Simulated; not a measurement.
# NOs, PBEsol with spin-orbit coupling: a self-consistent calculation at fixed positions

Program: an electronic-structure code (development build), plane waves with its own PAW datasets. The cell is a known structure type with other elements put in, then strained and with its atoms displaced. It was generated, and needn't be a real material.

## Input

Lengths are in Å, energies in eV and positions fractional. Keys for the starting density, mixing and convergence are left out.

```yaml
crystal:
  lattice:
    - [3.35603, 0.065668, 0.011159]
    - [0.065668, 3.305334, -0.027704]
    - [0.011159, -0.027704, 3.42937]
  atoms:
    - { symbol: "N", position: [0.470445, 0.520734, 0.503659] }
    - { symbol: Os, position: [0.94893, 0.905086, 0.960503], spin: 2, spin_axis: [0.00325, -0.00808, 0.99996] }
kpoints:
  mp_grid: { grid: [5, 5, 5], shift: [0.0, 0.5, 0.5] }
magnetization:
  noncollinear: true
  spin_orbit: true
scf:
  occupations: { method: fermi_dirac, width: 0.0804 }
hamiltonian:
  pseudopotentials: { kind: paw_fr }
  xc: pbesol
basis:
  ecutwfc: 420
```

## Result

- Free energy: -11650.3557 eV per cell, -5825.1779 eV per atom (its zero depends on the PAW datasets)
- Energy extrapolated to zero smearing: -11650.3249 eV per cell
- Valence electrons: 21
- k-points at the start of the run: 125
- Spin: spinor wavefunctions
- Total spin moment of the cell: about (0.1, 0.4, 0.6) μB

Electrons near each atom are the smooth valence density's integral over a sphere (radii in Å: N 1.02, Os 1.40). The spheres may overlap, only waves up to 11 Å⁻¹ are summed, and the values aren't ionic charges. The spin moments are the program's own, under a smooth weight round each atom that overlaps its neighbours', so an atom can show some of a neighbour's spin and they needn't add up to the total.

| Atom | Electrons | Spin moment (x, y, z), μB |
|---|---|---|
| N 1 | 4.18 | -0.03, -0.09, -0.17 |
| Os 2 | 13.95 | 0.11, 0.34, 0.60 |

Long-wave Fourier components of the smooth valence density, as its integral over the cell times exp(-iG·r), in electrons:

| h k l | d, Å | Re | Im |
|---|---|---|---|
| 0 0 1 | 3.429 | 6.17 | 2.57 |
| 1 0 0 | 3.354 | 5.92 | 2.47 |
| 0 1 0 | 3.303 | 4.57 | 5.93 |
| 1 0 1 | 2.406 | 8.26 | 4.13 |
| 1 1 0 | 2.401 | 6.62 | 5.60 |
| 0 1 -1 | 2.399 | 8.89 | 2.07 |
| 1 0 -1 | 2.389 | 9.23 | 1.00 |
| 0 1 1 | 2.359 | 6.81 | 4.68 |
| 1 -1 0 | 2.308 | 8.47 | -1.06 |
| 1 1 -1 | 1.974 | 2.14 | 2.95 |
| 1 1 1 | 1.960 | 0.20 | 4.48 |
| 1 -1 1 | 1.930 | 3.16 | -0.62 |
| 1 -1 -1 | 1.900 | 2.49 | -2.86 |
| 0 0 2 | 1.714 | 4.71 | 1.77 |

This state isn't known to be the ground state.
